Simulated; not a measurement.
# Ga3N3, a composed functional: a self-consistent calculation at fixed positions

Program: an electronic-structure code (development build), plane waves with its own PAW datasets. The cell is a known structure type with other elements put in, then strained and with its atoms displaced. It was generated, and needn't be a real material.

## Input

Lengths are in Å, energies in eV and positions fractional. Keys for the starting density, mixing and convergence are left out.

```yaml
crystal:
  lattice:
    - [2.388463, 4.138462, -0.002379]
    - [-2.39211, 4.140568, -0.00341]
    - [0.000853, -0.002766, 3.953498]
  atoms:
    - { symbol: Ga, position: [0.508735, 0.496709, 0.995247] }
    - { symbol: Ga, position: [0.498132, 0.997007, 0.999405] }
    - { symbol: Ga, position: [0.004174, 0.497854, 0.008597] }
    - { symbol: "N", position: [0.004244, 0.9929, 0.01101] }
    - { symbol: "N", position: [0.321829, 0.341799, 0.484529] }
    - { symbol: "N", position: [0.667577, 0.667392, 0.500835] }
kpoints:
  mp_grid: { grid: [4, 4, 5], shift: [0.0, 0.0, 0.5] }
magnetization:
  spin_polarized: false
scf:
  occupations: { method: methfessel_paxton, width: 0.0149 }
  lower_state_search: "off"
hamiltonian:
  pseudopotentials: { kind: paw }
  xc: { exchange: { pbe: 0.58, rpw86: 0.42 }, correlation: pbesol }
basis:
  ecutwfc: 420
```

## Result

- Free energy: -12555.2316 eV per cell, -2092.5386 eV per atom (its zero depends on the PAW datasets)
- Energy extrapolated to zero smearing: -12555.2314 eV per cell
- Valence electrons: 54
- k-points at the start of the run: 42
- Spin: not polarised

Electrons near each atom are the smooth valence density's integral over a sphere (radii in Å: Ga 1.40, N 1.02). The spheres may overlap, only waves up to 11 Å⁻¹ are summed, and the values aren't ionic charges.

| Atom | Electrons |
|---|---|
| Ga 1 | 12.20 |
| Ga 2 | 12.20 |
| Ga 3 | 12.22 |
| N 4 | 4.51 |
| N 5 | 4.44 |
| N 6 | 4.44 |

Long-wave Fourier components of the smooth valence density, as its integral over the cell times exp(-iG·r), in electrons:

| h k l | d, Å | Re | Im |
|---|---|---|---|
| 0 1 0 | 4.141 | -10.5 | 0.15 |
| 1 1 0 | 4.139 | -10.4 | -0.49 |
| 1 0 0 | 4.138 | -9.99 | -0.06 |
| 0 0 1 | 3.954 | 26.6 | -0.86 |
| 0 1 -1 | 2.861 | -2.06 | -0.29 |
| 1 1 -1 | 2.861 | -2.72 | -1.01 |
| 1 0 -1 | 2.859 | -2.37 | 1.02 |
| 1 0 1 | 2.858 | -3.05 | -0.72 |
| 0 1 1 | 2.858 | -2.63 | 0.08 |
| 1 1 1 | 2.857 | -2.09 | 0.25 |
| 1 2 0 | 2.391 | 0.07 | -0.22 |
| 1 -1 0 | 2.390 | 0.08 | -0.10 |
| 2 1 0 | 2.389 | 0.15 | 1.51 |
| 0 2 0 | 2.071 | 21.5 | 1.06 |

This state isn't known to be the ground state.
